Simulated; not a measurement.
# Mg6Dy2, PBE +U: a self-consistent calculation at fixed positions

Program: an electronic-structure code (development build), plane waves with its own PAW datasets. The cell matches entry 1524761 of the Crystallography Open Database, at 1.048 times its volume per atom.

## Input

Lengths are in Å, energies in eV and positions fractional. Keys for the starting density, mixing and convergence are left out.

```yaml
crystal:
  lattice:
    - [0.0, 7.38022351, 7.38022351]
    - [3.69011175, 0.0, 3.69011175]
    - [3.69011175, 3.69011175, 0.0]
  atoms:
    - { symbol: Mg, position: [0.25, 0.5, 0.5] }
    - { symbol: Mg, position: [0.75, 0.5, 0.5] }
    - { symbol: Mg, position: [0.125, 0.25, 0.25] }
    - { symbol: Mg, position: [0.625, 0.25, 0.25] }
    - { symbol: Mg, position: [0.375, 0.75, 0.75] }
    - { symbol: Mg, position: [0.875, 0.75, 0.75] }
    - { symbol: Dy, position: [0.0, 0.0, 0.0], spin: 5.0 }
    - { symbol: Dy, position: [0.5, 0.0, 0.0], spin: -5.0 }
kpoints:
  mp_grid: { grid: [2, 4, 4], shift: [0.5, 0.0, 0.0] }
magnetization:
  spin_polarized: true
scf:
  occupations: { method: fermi_dirac }
hamiltonian:
  pseudopotentials: { kind: paw }
  xc: pbe
  hubbard:
    projectors: all-electron-ortho-atomic
    sites: [{ species: Dy, l: f, u_eff: 4.86 }]
basis:
  ecutwfc: 420
```

## Result

- Free energy: -32752.9707 eV per cell, -4094.1213 eV per atom (its zero depends on the PAW datasets)
- Energy extrapolated to zero smearing: -32752.8593 eV per cell
- Valence electrons: 100
- k-points at the start of the run: 16 (the crystal's symmetry wasn't imposed)
- Spin: collinear
- Total spin moment of the cell: about 0.0 μB

Electrons near each atom are the smooth valence density's integral over a sphere (radii in Å: Mg 1.40, Dy 1.40). The spheres may overlap, only waves up to 11 Å⁻¹ are summed, and the values aren't ionic charges. The spin moments are the program's own, from other spheres that don't overlap.

| Atom | Electrons | Spin moment, μB |
|---|---|---|
| Mg 1 | 8.84 | 0.00 |
| Mg 2 | 8.84 | 0.00 |
| Mg 3 | 8.92 | 0.01 |
| Mg 4 | 8.92 | -0.01 |
| Mg 5 | 8.92 | -0.01 |
| Mg 6 | 8.92 | 0.01 |
| Dy 7 | 17.73 | 4.95 |
| Dy 8 | 17.74 | -4.95 |

Long-wave Fourier components of the smooth valence density, as its integral over the cell times exp(-iG·r), in electrons:

| h k l | d, Å | Re | Im |
|---|---|---|---|
| 2 0 0 | 4.261 | 14.2 | 0.00 |
| 2 1 1 | 4.261 | 14.3 | 0.00 |
| 0 0 1 | 4.261 | 14.3 | 0.00 |
| 0 1 0 | 4.261 | 14.3 | 0.00 |
| 2 0 1 | 3.690 | 12.9 | 0.00 |
| 2 1 0 | 3.690 | 12.9 | 0.00 |
| 0 1 1 | 3.690 | 12.9 | 0.00 |
| 4 1 1 | 2.609 | 62.1 | 0.00 |
| 2 0 -1 | 2.609 | 62.1 | 0.00 |
| 2 -1 0 | 2.609 | 62.1 | 0.00 |
| 0 1 -1 | 2.609 | 62.1 | 0.00 |
| 2 1 2 | 2.609 | 62.1 | 0.00 |
| 2 2 1 | 2.609 | 62.1 | 0.00 |
| 4 0 1 | 2.225 | 7.26 | 0.00 |

This state isn't known to be the ground state. An open f shell has many self-consistent states, and a run often ends in a higher one.
